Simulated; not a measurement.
# Gd2CuO4, PBE: a self-consistent calculation at fixed positions

Program: an electronic-structure code (development build), plane waves with its own PAW datasets. The cell is strained, with displaced atoms. It was generated, and needn't be a real material.

## Input

Lengths are in Å, energies in eV and positions fractional. Keys for the starting density, mixing and convergence are left out.

```yaml
crystal:
  lattice:
    - [-0.02755, 3.977799, 0.049187]
    - [3.859835, -0.02755, 0.008114]
    - [1.903835, 1.900522, -5.914684]
  atoms:
    - { symbol: Gd, position: [0.301271, 0.372048, 0.247225] }
    - { symbol: Gd, position: [0.647105, 0.629097, 0.750303] }
    - { symbol: Cu, position: [0.973065, 0.030578, 0.006103] }
    - { symbol: O, position: [0.771622, 0.218477, 0.486983] }
    - { symbol: O, position: [0.24854, 0.710075, 0.48763] }
    - { symbol: O, position: [0.51482, 0.960694, 0.023251] }
    - { symbol: O, position: [0.995777, 0.566133, 0.9644] }
kpoints:
  mp_grid: { grid: [5, 5, 3], shift: [0.0, 0.0, 0.0] }
magnetization:
  spin_polarized: false
scf:
  occupations: { method: fermi_dirac }
  lower_state_search: "off"
hamiltonian:
  pseudopotentials: { kind: paw }
  xc: pbe
basis:
  ecutwfc: 420
```

## Result

- Free energy: -27550.4129 eV per cell, -3935.7733 eV per atom (its zero depends on the PAW datasets)
- Energy extrapolated to zero smearing: -27549.7162 eV per cell
- Valence electrons: 79
- k-points at the start of the run: 38
- Spin: not polarised

Electrons near each atom are the smooth valence density's integral over a sphere (radii in Å: Gd 1.40, Cu 1.40, O 0.95). The spheres may overlap, only waves up to 11 Å⁻¹ are summed, and the values aren't ionic charges.

| Atom | Electrons |
|---|---|
| Gd 1 | 15.97 |
| Gd 2 | 15.88 |
| Cu 3 | 19.30 |
| O 4 | 5.57 |
| O 5 | 5.54 |
| O 6 | 5.73 |
| O 7 | 5.74 |

Long-wave Fourier components of the smooth valence density, as its integral over the cell times exp(-iG·r), in electrons:

| h k l | d, Å | Re | Im |
|---|---|---|---|
| 0 0 1 | 5.942 | 17.4 | -1.16 |
| 1 0 0 | 3.800 | 4.88 | 1.33 |
| 1 0 1 | 3.743 | -6.80 | 0.76 |
| 0 1 0 | 3.676 | -1.52 | 0.25 |
| 0 1 1 | 3.666 | -2.27 | -2.16 |
| 0 0 2 | 2.971 | 10.8 | 0.65 |
| 1 0 -1 | 2.842 | 30.5 | 4.62 |
| 1 -1 0 | 2.789 | 15.7 | 10.2 |
| 1 0 2 | 2.772 | 22.9 | 6.43 |
| 0 1 -1 | 2.771 | 28.5 | 1.93 |
| 0 1 2 | 2.758 | 26.4 | -3.97 |
| 1 1 1 | 2.750 | 15.4 | 0.83 |
| 1 -1 -1 | 2.539 | 7.23 | 1.51 |
| 1 1 0 | 2.515 | 7.94 | 0.91 |

This state isn't known to be the ground state.
